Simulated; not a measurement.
# Ag4Ge4Ca2, PBE: a self-consistent calculation at fixed positions

Program: an electronic-structure code (development build), plane waves with its own PAW datasets. The cell is strained, with displaced atoms. It was generated, and needn't be a real material.

## Input

Lengths are in Å, energies in eV and positions fractional. Keys for the starting density, mixing and convergence are left out.

```yaml
crystal:
  lattice:
    - [-2.187603, 2.097814, 5.562119]
    - [4.325378, -0.000592, -0.019505]
    - [-0.001184, 8.32096, 0.027379]
  atoms:
    - { symbol: Ag, position: [0.508255, 0.26523, 0.612489] }
    - { symbol: Ag, position: [0.514716, 0.323657, 0.12968] }
    - { symbol: Ag, position: [0.472329, 0.824118, 0.886641] }
    - { symbol: Ag, position: [0.519843, 0.781866, 0.391921] }
    - { symbol: Ge, position: [0.770695, 0.385927, 0.279705] }
    - { symbol: Ge, position: [0.795399, 0.436335, 0.810644] }
    - { symbol: Ge, position: [0.194991, 0.635784, 0.173572] }
    - { symbol: Ge, position: [0.217703, 0.610391, 0.697272] }
    - { symbol: Ca, position: [0.956315, 0.03067, 0.04493] }
    - { symbol: Ca, position: [0.010348, 0.969208, 0.463782] }
kpoints:
  mp_grid: { grid: [3, 5, 3], shift: [0.0, 0.5, 0.0] }
magnetization:
  spin_polarized: false
scf:
  occupations: { method: fermi_dirac }
  lower_state_search: "off"
hamiltonian:
  pseudopotentials: { kind: paw }
  xc: pbe
basis:
  ecutwfc: 420
```

## Result

- Free energy: -51177.2113 eV per cell, -5117.7211 eV per atom (its zero depends on the PAW datasets)
- Energy extrapolated to zero smearing: -51177.1516 eV per cell
- Valence electrons: 152
- k-points at the start of the run: 23
- Spin: not polarised

Electrons near each atom are the smooth valence density's integral over a sphere (radii in Å: Ag 1.40, Ge 1.40, Ca 1.40). The spheres may overlap, only waves up to 11 Å⁻¹ are summed, and the values aren't ionic charges.

| Atom | Electrons |
|---|---|
| Ag 1 | 18.16 |
| Ag 2 | 18.27 |
| Ag 3 | 18.24 |
| Ag 4 | 18.27 |
| Ge 5 | 13.39 |
| Ge 6 | 13.01 |
| Ge 7 | 13.17 |
| Ge 8 | 13.06 |
| Ca 9 | 8.57 |
| Ca 10 | 8.41 |

Long-wave Fourier components of the smooth valence density, as its integral over the cell times exp(-iG·r), in electrons:

| h k l | d, Å | Re | Im |
|---|---|---|---|
| 0 0 1 | 7.774 | 2.43 | -5.38 |
| 1 0 0 | 5.545 | -38.6 | 3.65 |
| 1 0 1 | 5.545 | 9.89 | -2.87 |
| 1 -1 0 | 4.042 | -25.8 | -5.66 |
| 0 1 0 | 4.018 | -19.5 | 3.64 |
| 1 0 -1 | 3.904 | -2.54 | 2.12 |
| 1 0 2 | 3.904 | -25.0 | -3.93 |
| 0 0 2 | 3.887 | -14.8 | -5.14 |
| 1 -1 1 | 3.789 | -6.75 | -7.19 |
| 0 1 1 | 3.778 | -5.61 | -0.21 |
| 1 -1 -1 | 3.413 | -5.14 | 9.85 |
| 0 1 -1 | 3.391 | -1.43 | -0.51 |
| 1 -1 2 | 2.999 | -0.62 | -0.31 |
| 0 1 2 | 2.998 | 0.41 | 18.0 |

This state isn't known to be the ground state.
